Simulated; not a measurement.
# YSb2Si2, a composed functional: a self-consistent calculation at fixed positions

Program: an electronic-structure code (development build), plane waves with its own PAW datasets. The cell is a known structure type with other elements put in, at an estimated volume. It was generated, and needn't be a real material.

## Input

Lengths are in Å, energies in eV and positions fractional. Keys for the starting density, mixing and convergence are left out.

```yaml
crystal:
  lattice:
    - [0.0, 4.632557, 0.0]
    - [4.632557, 0.0, 0.0]
    - [2.316279, 2.316279, -5.315731]
  atoms:
    - { symbol: "Y", position: [0.0, 0.0, 0.0] }
    - { symbol: Sb, position: [0.75, 0.25, 0.5] }
    - { symbol: Sb, position: [0.25, 0.75, 0.5] }
    - { symbol: Si, position: [0.375, 0.375, 0.25] }
    - { symbol: Si, position: [0.625, 0.625, 0.75] }
kpoints:
  mp_grid: { grid: [3, 3, 2], shift: [0, 0, 0] }
magnetization:
  spin_polarized: false
scf:
  occupations: { method: fermi_dirac, width: 0.0392 }
hamiltonian:
  pseudopotentials: { kind: paw }
  xc: { exchange: pbe, correlation: pbe, exx: { coeff: 0.382 } }
basis:
  ecutwfc: 420
```

## Result

The hybrid ran on the mesh above. Its free energy and density were then corrected to a 4×4×4 mesh, by adding the change that a PBE run showed between the two meshes.

- Free energy: -18102.8527 eV per cell, -3620.5705 eV per atom (its zero depends on the PAW datasets)
- Valence electrons: 49
- k-points at the start of the run: 8
- Spin: not polarised

Electrons near each atom are the smooth valence density's integral over a sphere (radii in Å: Y 1.40, Sb 1.40, Si 1.40). The spheres may overlap, only waves up to 11 Å⁻¹ are summed, and the values aren't ionic charges.

| Atom | Electrons |
|---|---|
| Y 1 | 8.62 |
| Sb 2 | 13.25 |
| Sb 3 | 13.25 |
| Si 4 | 3.33 |
| Si 5 | 3.33 |

Long-wave Fourier components of the smooth valence density, as its integral over the cell times exp(-iG·r), in electrons:

| h k l | d, Å | Re | Im |
|---|---|---|---|
| 0 0 1 | 5.316 | -16.5 | 0.00 |
| 0 1 1 | 4.247 | 4.06 | 0.00 |
| 1 0 1 | 4.247 | 4.06 | 0.00 |
| 0 1 0 | 4.247 | 4.06 | 0.00 |
| 1 0 0 | 4.247 | 4.06 | 0.00 |
| 1 1 1 | 3.276 | -10.7 | 0.00 |
| 1 -1 0 | 3.276 | -10.7 | 0.00 |
| 0 1 2 | 2.815 | 5.90 | 0.00 |
| 1 0 2 | 2.815 | 5.90 | 0.00 |
| 0 1 -1 | 2.815 | 5.90 | 0.00 |
| 1 0 -1 | 2.815 | 5.90 | 0.00 |
| 1 1 2 | 2.789 | 21.3 | 0.00 |
| 1 1 0 | 2.789 | 21.3 | 0.00 |
| 1 -1 1 | 2.789 | 21.3 | 0.00 |

This state isn't known to be the ground state.
